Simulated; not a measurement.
# SmCl, PBE: a self-consistent calculation at fixed positions

Program: an electronic-structure code (development build), plane waves with its own PAW datasets. The cell is a known structure type with other elements put in, then strained and with its atoms displaced. It was generated, and needn't be a real material.

## Input

Lengths are in Å, energies in eV and positions fractional. Keys for the starting density, mixing and convergence are left out.

```yaml
crystal:
  lattice:
    - [3.98028, 0.032863, -0.087278]
    - [0.032863, 4.03898, -0.004058]
    - [-0.087278, -0.004058, 3.978696]
  atoms:
    - { symbol: Sm, position: [0.025772, 0.947362, 0.033392] }
    - { symbol: Cl, position: [0.48743, 0.450195, 0.588085] }
kpoints:
  mp_grid: { grid: [5, 5, 5], shift: [0.0, 0.0, 0.5] }
magnetization:
  spin_polarized: false
scf:
  occupations: { method: fermi_dirac }
  lower_state_search: "off"
hamiltonian:
  pseudopotentials: { kind: paw }
  xc: pbe
basis:
  ecutwfc: 420
```

## Result

- Free energy: -9321.4559 eV per cell, -4660.7280 eV per atom (its zero depends on the PAW datasets)
- Energy extrapolated to zero smearing: -9320.9901 eV per cell
- Valence electrons: 23
- k-points at the start of the run: 63
- Spin: not polarised

Electrons near each atom are the smooth valence density's integral over a sphere (radii in Å: Sm 1.40, Cl 1.28). The spheres may overlap, only waves up to 11 Å⁻¹ are summed, and the values aren't ionic charges.

| Atom | Electrons |
|---|---|
| Sm 1 | 13.67 |
| Cl 2 | 6.14 |

Long-wave Fourier components of the smooth valence density, as its integral over the cell times exp(-iG·r), in electrons:

| h k l | d, Å | Re | Im |
|---|---|---|---|
| 0 1 0 | 4.039 | 5.82 | 2.09 |
| 1 0 0 | 3.977 | 5.98 | -2.14 |
| 0 0 1 | 3.976 | 6.57 | 0.26 |
| 1 0 -1 | 2.876 | 11.0 | 2.33 |
| 1 1 0 | 2.857 | 11.2 | 2.65 |
| 0 1 -1 | 2.835 | 9.18 | 6.72 |
| 0 1 1 | 2.831 | 11.3 | 0.23 |
| 1 -1 0 | 2.811 | 10.3 | -4.62 |
| 1 0 1 | 2.752 | 10.2 | -4.32 |
| 1 1 -1 | 2.357 | 4.91 | 0.68 |
| 1 -1 -1 | 2.328 | 4.28 | -2.50 |
| 1 1 1 | 2.285 | 4.39 | 0.07 |
| 1 -1 1 | 2.264 | 3.42 | -2.68 |
| 0 2 0 | 2.019 | 5.41 | 4.15 |

This state isn't known to be the ground state.
